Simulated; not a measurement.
# KTe, r2SCAN: a self-consistent calculation at fixed positions

Program: an electronic-structure code (development build), plane waves with its own PAW datasets. The cell is a known structure type with other elements put in, at an estimated volume. It was generated, and needn't be a real material.

## Input

Lengths are in Å, energies in eV and positions fractional. Keys for the starting density, mixing and convergence are left out.

```yaml
crystal:
  lattice:
    - [0.0, 3.395401, 3.395401]
    - [3.395401, 0.0, 3.395401]
    - [3.395401, 3.395401, 0.0]
  atoms:
    - { symbol: K, position: [0.0, 0.0, 0.0] }
    - { symbol: Te, position: [0.5, 0.5, 0.5] }
kpoints:
  mp_grid: { grid: [5, 5, 5], shift: [0.0, 0.0, 0.0] }
magnetization:
  spin_polarized: false
scf:
  occupations: { method: fermi_dirac, width: 0.0194 }
  lower_state_search: "off"
hamiltonian:
  pseudopotentials: { kind: paw }
  xc: r2scan
basis:
  ecutwfc: 500
```

## Result

- Free energy: -8538.2870 eV per cell, -4269.1435 eV per atom (its zero depends on the PAW datasets)
- Energy extrapolated to zero smearing: -8538.2821 eV per cell
- Valence electrons: 25
- k-points at the start of the run: 10
- Spin: not polarised

Electrons near each atom are the smooth valence density's integral over a sphere (radii in Å: K 1.40, Te 1.40). The spheres may overlap, only waves up to 11 Å⁻¹ are summed, and the values aren't ionic charges.

| Atom | Electrons |
|---|---|
| K 1 | 7.87 |
| Te 2 | 14.04 |

Long-wave Fourier components of the smooth valence density, as its integral over the cell times exp(-iG·r), in electrons:

| h k l | d, Å | Re | Im |
|---|---|---|---|
| 0 0 1 | 3.921 | -5.31 | 0.00 |
| 0 1 0 | 3.921 | -5.31 | 0.00 |
| 1 0 0 | 3.921 | -5.31 | 0.00 |
| 1 1 1 | 3.921 | -5.31 | 0.00 |
| 0 1 1 | 3.395 | 15.9 | 0.00 |
| 1 0 1 | 3.395 | 15.9 | 0.00 |
| 1 1 0 | 3.395 | 15.9 | 0.00 |
| 0 1 -1 | 2.401 | 11.4 | 0.00 |
| 1 0 -1 | 2.401 | 11.4 | 0.00 |
| 1 1 2 | 2.401 | 11.4 | 0.00 |
| 1 -1 0 | 2.401 | 11.4 | 0.00 |
| 1 2 1 | 2.401 | 11.4 | 0.00 |
| 2 1 1 | 2.401 | 11.4 | 0.00 |
| 0 1 2 | 2.047 | -3.05 | 0.00 |

This state isn't known to be the ground state.
